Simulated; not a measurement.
# Tl2Au2P2Se6, PBE: a self-consistent calculation at fixed positions

Program: an electronic-structure code (development build), plane waves with its own PAW datasets. The cell is disordered. It was generated, and needn't be a real material.

## Input

Lengths are in Å, energies in eV and positions fractional. Keys for the starting density, mixing and convergence are left out.

```yaml
crystal:
  lattice:
    - [6.636123, -0.817335, -0.54967]
    - [-0.003101, 7.579447, -0.238901]
    - [-0.562163, -1.564948, 6.388863]
  atoms:
    - { symbol: Tl, position: [0.85466, 0.065553, 0.211064] }
    - { symbol: Tl, position: [0.202983, 0.795397, 0.117014] }
    - { symbol: Au, position: [0.216976, 0.420604, 0.479685] }
    - { symbol: Au, position: [0.779454, 0.849726, 0.561688] }
    - { symbol: P, position: [0.428097, 0.13426, 0.036775] }
    - { symbol: P, position: [0.219083, 0.833591, 0.673771] }
    - { symbol: Se, position: [0.086815, 0.202139, 0.778391] }
    - { symbol: Se, position: [0.479628, 0.116914, 0.478555] }
    - { symbol: Se, position: [0.787859, 0.450054, 0.571148] }
    - { symbol: Se, position: [0.543516, 0.674984, 0.842734] }
    - { symbol: Se, position: [0.511482, 0.530911, 0.208603] }
    - { symbol: Se, position: [0.906338, 0.443574, 0.105981] }
kpoints:
  mp_grid: { grid: [3, 3, 3], shift: [0.0, 0.0, 0.0] }
magnetization:
  spin_polarized: false
scf:
  occupations: { method: fermi_dirac }
  lower_state_search: "off"
hamiltonian:
  pseudopotentials: { kind: paw }
  xc: pbe
basis:
  ecutwfc: 420
```

## Result

- Free energy: -83507.3380 eV per cell, -6958.9448 eV per atom (its zero depends on the PAW datasets)
- Energy extrapolated to zero smearing: -83507.1997 eV per cell
- Valence electrons: 170
- k-points at the start of the run: 14
- Spin: not polarised

Electrons near each atom are the smooth valence density's integral over a sphere (radii in Å: Tl 1.40, Au 1.40, P 1.39, Se 1.40). The spheres may overlap, only waves up to 11 Å⁻¹ are summed, and the values aren't ionic charges.

| Atom | Electrons |
|---|---|
| Tl 1 | 11.17 |
| Tl 2 | 11.21 |
| Au 3 | 17.57 |
| Au 4 | 17.58 |
| P 5 | 3.89 |
| P 6 | 3.90 |
| Se 7 | 14.64 |
| Se 8 | 14.66 |
| Se 9 | 14.61 |
| Se 10 | 14.68 |
| Se 11 | 14.65 |
| Se 12 | 14.65 |

Long-wave Fourier components of the smooth valence density, as its integral over the cell times exp(-iG·r), in electrons:

| h k l | d, Å | Re | Im |
|---|---|---|---|
| 0 1 0 | 7.209 | -20.4 | -5.08 |
| 1 0 0 | 6.559 | -1.12 | 10.4 |
| 0 0 1 | 6.264 | -21.3 | -3.48 |
| 0 1 -1 | 5.593 | 0.18 | 4.20 |
| 1 -1 0 | 5.301 | 13.2 | 16.4 |
| 1 0 -1 | 4.984 | 5.73 | -11.2 |
| 1 1 0 | 4.500 | -7.85 | -18.1 |
| 1 1 -1 | 4.318 | 9.06 | -12.5 |
| 1 -1 1 | 4.196 | -14.5 | 17.2 |
| 1 0 1 | 4.181 | 4.65 | -3.02 |
| 0 1 1 | 4.171 | -6.79 | 19.5 |
| 1 -1 -1 | 3.912 | 0.79 | -14.2 |
| 0 2 -1 | 3.606 | -14.4 | 11.7 |
| 0 2 0 | 3.605 | 14.5 | 4.11 |

This state isn't known to be the ground state.
